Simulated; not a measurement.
# Mg2Mo2N4, a composed functional: a self-consistent calculation at fixed positions

Program: an electronic-structure code (development build), plane waves with its own PAW datasets. The cell is strained, with displaced atoms. It was generated, and needn't be a real material.

## Input

Lengths are in Å, energies in eV and positions fractional. Keys for the starting density, mixing and convergence are left out.

```yaml
crystal:
  lattice:
    - [3.031288, 0.002646, -0.015508]
    - [-1.513347, 2.572291, -0.016949]
    - [-0.05621, -0.103389, 10.8468]
  atoms:
    - { symbol: Mg, position: [0.027466, 0.019774, 0.008977] }
    - { symbol: Mg, position: [0.986148, 0.957828, 0.513353] }
    - { symbol: Mo, position: [0.304612, 0.66993, 0.760719] }
    - { symbol: Mo, position: [0.672795, 0.321509, 0.259141] }
    - { symbol: "N", position: [0.328626, 0.649423, 0.157162] }
    - { symbol: "N", position: [0.668639, 0.336383, 0.619113] }
    - { symbol: "N", position: [0.357394, 0.637138, 0.382751] }
    - { symbol: "N", position: [0.590746, 0.306875, 0.854639] }
kpoints:
  mp_grid: { grid: [7, 7, 2], shift: [0.0, 0.0, 0.5] }
magnetization:
  spin_polarized: false
scf:
  occupations: { method: gaussian, width: 0.2678 }
  lower_state_search: "off"
hamiltonian:
  pseudopotentials: { kind: paw }
  xc:
    exchange: { pbe: { weight: 1.0, kappa: 0.528, mu: 0.1994 } }
    correlation: pbesol
basis:
  ecutwfc: 420
```

## Result

- Free energy: -15266.6268 eV per cell, -1908.3284 eV per atom (its zero depends on the PAW datasets)
- Energy extrapolated to zero smearing: -15266.6194 eV per cell
- Valence electrons: 68
- k-points at the start of the run: 49
- Spin: not polarised

Electrons near each atom are the smooth valence density's integral over a sphere (radii in Å: Mg 1.40, Mo 1.40, N 1.02). The spheres may overlap, only waves up to 11 Å⁻¹ are summed, and the values aren't ionic charges.

| Atom | Electrons |
|---|---|
| Mg 1 | 9.12 |
| Mg 2 | 9.73 |
| Mo 3 | 13.18 |
| Mo 4 | 13.15 |
| N 5 | 5.04 |
| N 6 | 4.87 |
| N 7 | 4.90 |
| N 8 | 5.12 |

Long-wave Fourier components of the smooth valence density, as the integral over the cell of the density times exp(-iG·r), in electrons:

| h k l | d, Å | Re | Im |
|---|---|---|---|
| 0 0 1 | 10.845 | -1.43 | 0.08 |
| 0 0 2 | 5.422 | -7.42 | 0.57 |
| 0 0 3 | 3.615 | -2.86 | 1.43 |
| 0 0 4 | 2.711 | 15.1 | -6.28 |
| 1 0 0 | 2.614 | 0.56 | -1.70 |
| 1 -1 0 | 2.610 | 1.01 | -1.76 |
| 0 1 0 | 2.573 | 0.78 | 0.07 |
| 1 0 -1 | 2.552 | -4.69 | -3.59 |
| 1 -1 1 | 2.538 | -1.17 | 0.58 |
| 1 -1 -1 | 2.537 | 1.94 | 1.19 |
| 1 0 1 | 2.530 | 4.75 | -2.63 |
| 0 1 -1 | 2.515 | 5.02 | -2.78 |
| 0 1 1 | 2.493 | -2.91 | -1.29 |
| 1 0 -2 | 2.372 | 16.8 | 4.02 |

This state isn't known to be the ground state.
